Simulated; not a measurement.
# Pd10Sr, r2SCAN: a self-consistent calculation at fixed positions

Program: an electronic-structure code (development build), plane waves with its own PAW datasets. The cell is a crystal's, with a point defect. It was generated, and needn't be a real material.

## Input

Lengths are in Å, energies in eV and positions fractional. Keys for the starting density, mixing and convergence are left out.

```yaml
crystal:
  lattice:
    - [2.747415, 4.830446, -0.034299]
    - [-2.790154, 4.822807, 4.498874]
    - [2.792984, -4.889069, 4.570941]
  atoms:
    - { symbol: Pd, position: [0.350585, 0.657195, 0.325401] }
    - { symbol: Pd, position: [0.318872, 0.16953, 0.834002] }
    - { symbol: Pd, position: [0.666141, 0.836536, 0.175388] }
    - { symbol: Pd, position: [0.679803, 0.337574, 0.669068] }
    - { symbol: Pd, position: [0.497679, 0.513706, 0.999501] }
    - { symbol: Pd, position: [0.508144, 0.008688, 0.50333] }
    - { symbol: Pd, position: [0.498917, 0.258201, 0.245904] }
    - { symbol: Pd, position: [0.504935, 0.741558, 0.755037] }
    - { symbol: Pd, position: [0.012188, 0.499738, 0.994466] }
    - { symbol: Pd, position: [0.990408, 0.006549, 0.501697] }
    - { symbol: Sr, position: [0.988228, 0.001251, 0.994114] }
kpoints:
  mp_grid: { grid: [4, 3, 3], shift: [0.5, 0.0, 0.0] }
magnetization:
  spin_polarized: false
scf:
  occupations: { method: methfessel_paxton, width: 0.0359 }
  lower_state_search: "off"
hamiltonian:
  pseudopotentials: { kind: paw }
  xc: r2scan
basis:
  ecutwfc: 500
```

## Result

- Free energy: -73410.7958 eV per cell, -6673.7087 eV per atom (its zero depends on the PAW datasets)
- Energy extrapolated to zero smearing: -73410.7952 eV per cell
- Valence electrons: 190
- k-points at the start of the run: 18
- Spin: not polarised

Electrons near each atom are the smooth valence density's integral over a sphere (radii in Å: Pd 1.40, Sr 1.40). The spheres may overlap, only waves up to 11 Å⁻¹ are summed, and the values aren't ionic charges.

| Atom | Electrons |
|---|---|
| Pd 1 | 17.13 |
| Pd 2 | 17.19 |
| Pd 3 | 17.17 |
| Pd 4 | 17.16 |
| Pd 5 | 17.21 |
| Pd 6 | 17.17 |
| Pd 7 | 17.20 |
| Pd 8 | 17.18 |
| Pd 9 | 17.23 |
| Pd 10 | 17.19 |
| Sr 11 | 7.98 |

Long-wave Fourier components of the smooth valence density, as its integral over the cell times exp(-iG·r), in electrons:

| h k l | d, Å | Re | Im |
|---|---|---|---|
| 0 0 1 | 6.636 | 9.20 | 0.71 |
| 0 1 0 | 6.585 | 5.20 | -0.85 |
| 1 1 -1 | 4.843 | -53.5 | -0.21 |
| 0 1 -1 | 4.827 | -53.6 | 2.45 |
| 1 0 0 | 4.789 | -52.2 | 1.99 |
| 1 0 -1 | 4.764 | 6.26 | -8.78 |
| 1 1 0 | 4.712 | 7.69 | -0.83 |
| 0 1 1 | 4.535 | -22.6 | 2.40 |
| 1 1 -2 | 3.417 | 2.27 | 4.81 |
| 1 2 -1 | 3.384 | 8.38 | 0.54 |
| 1 -1 0 | 3.365 | 8.91 | 6.10 |
| 1 0 1 | 3.360 | 4.81 | -0.45 |
| 1 0 -2 | 3.334 | 6.99 | -0.86 |
| 0 0 2 | 3.318 | 2.64 | 1.01 |

This state isn't known to be the ground state.
